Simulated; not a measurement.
# Ag2Ga2Se4, a composed functional: a self-consistent calculation at fixed positions

Program: an electronic-structure code (development build), plane waves with its own PAW datasets. The cell is a known structure type with other elements put in, at an estimated volume, with no exact symmetry. It was generated, and needn't be a real material.

## Input

Lengths are in Å, energies in eV and positions fractional. Keys for the starting density, mixing and convergence are left out.

```yaml
crystal:
  lattice:
    - [0.01063604, 6.02781509, 0.04880775]
    - [6.07110965, 0.01063604, -0.00456608]
    - [3.04501984, 2.9749027, -5.41390654]
  atoms:
    - { symbol: Ag, position: [0.000996, 0.998897, 0.001921] }
    - { symbol: Ag, position: [0.77085, 0.268956, 0.483421] }
    - { symbol: Ga, position: [0.497715, 0.502321, 0.997762] }
    - { symbol: Ga, position: [0.234095, 0.741857, 0.512397] }
    - { symbol: Se, position: [0.361493, 0.409994, 0.758422] }
    - { symbol: Se, position: [0.592979, 0.117681, 0.244073] }
    - { symbol: Se, position: [0.872833, 0.840104, 0.750734] }
    - { symbol: Se, position: [0.153696, 0.609236, 0.258703] }
kpoints:
  mp_grid: { grid: [4, 4, 4], shift: [0.0, 0.0, 0.0] }
magnetization:
  spin_polarized: false
scf:
  occupations: { method: tetrahedron }
  lower_state_search: "off"
hamiltonian:
  pseudopotentials: { kind: paw }
  xc: { exchange: { b88: 0.56, pbe: 0.44 }, correlation: pbe }
basis:
  ecutwfc: 420
```

## Result

- Free energy: -44683.1869 eV per cell, -5585.3984 eV per atom (its zero depends on the PAW datasets)
- Valence electrons: 128
- k-points at the start of the run: 36
- Spin: not polarised

Electrons near each atom are the smooth valence density's integral over a sphere (radii in Å: Ag 1.40, Ga 1.40, Se 1.40). The spheres may overlap, only waves up to 11 Å⁻¹ are summed, and the values aren't ionic charges.

| Atom | Electrons |
|---|---|
| Ag 1 | 18.05 |
| Ag 2 | 18.03 |
| Ga 3 | 12.16 |
| Ga 4 | 12.18 |
| Se 5 | 15.14 |
| Se 6 | 15.08 |
| Se 7 | 15.12 |
| Se 8 | 15.17 |

Long-wave Fourier components of the smooth valence density, as the integral over the cell of the density times exp(-iG·r), in electrons:

| h k l | d, Å | Re | Im |
|---|---|---|---|
| 0 0 1 | 5.436 | 0.68 | -0.89 |
| 1 0 0 | 5.308 | 5.56 | 0.47 |
| 0 1 1 | 5.304 | 0.70 | 0.19 |
| 0 1 0 | 5.297 | -2.04 | -1.15 |
| 1 0 1 | 5.235 | 0.17 | -1.01 |
| 1 1 1 | 4.285 | 0.10 | 2.82 |
| 1 -1 0 | 4.270 | -0.20 | 2.59 |
| 1 1 0 | 3.382 | 42.9 | 44.0 |
| 1 -1 -1 | 3.378 | 46.8 | -45.7 |
| 1 1 2 | 3.348 | 47.5 | -45.8 |
| 1 -1 1 | 3.337 | 47.2 | 46.0 |
| 1 0 -1 | 3.128 | 0.67 | -6.84 |
| 0 1 2 | 3.114 | 8.94 | -9.69 |
| 0 1 -1 | 3.109 | 12.1 | 6.22 |

This state isn't known to be the ground state.
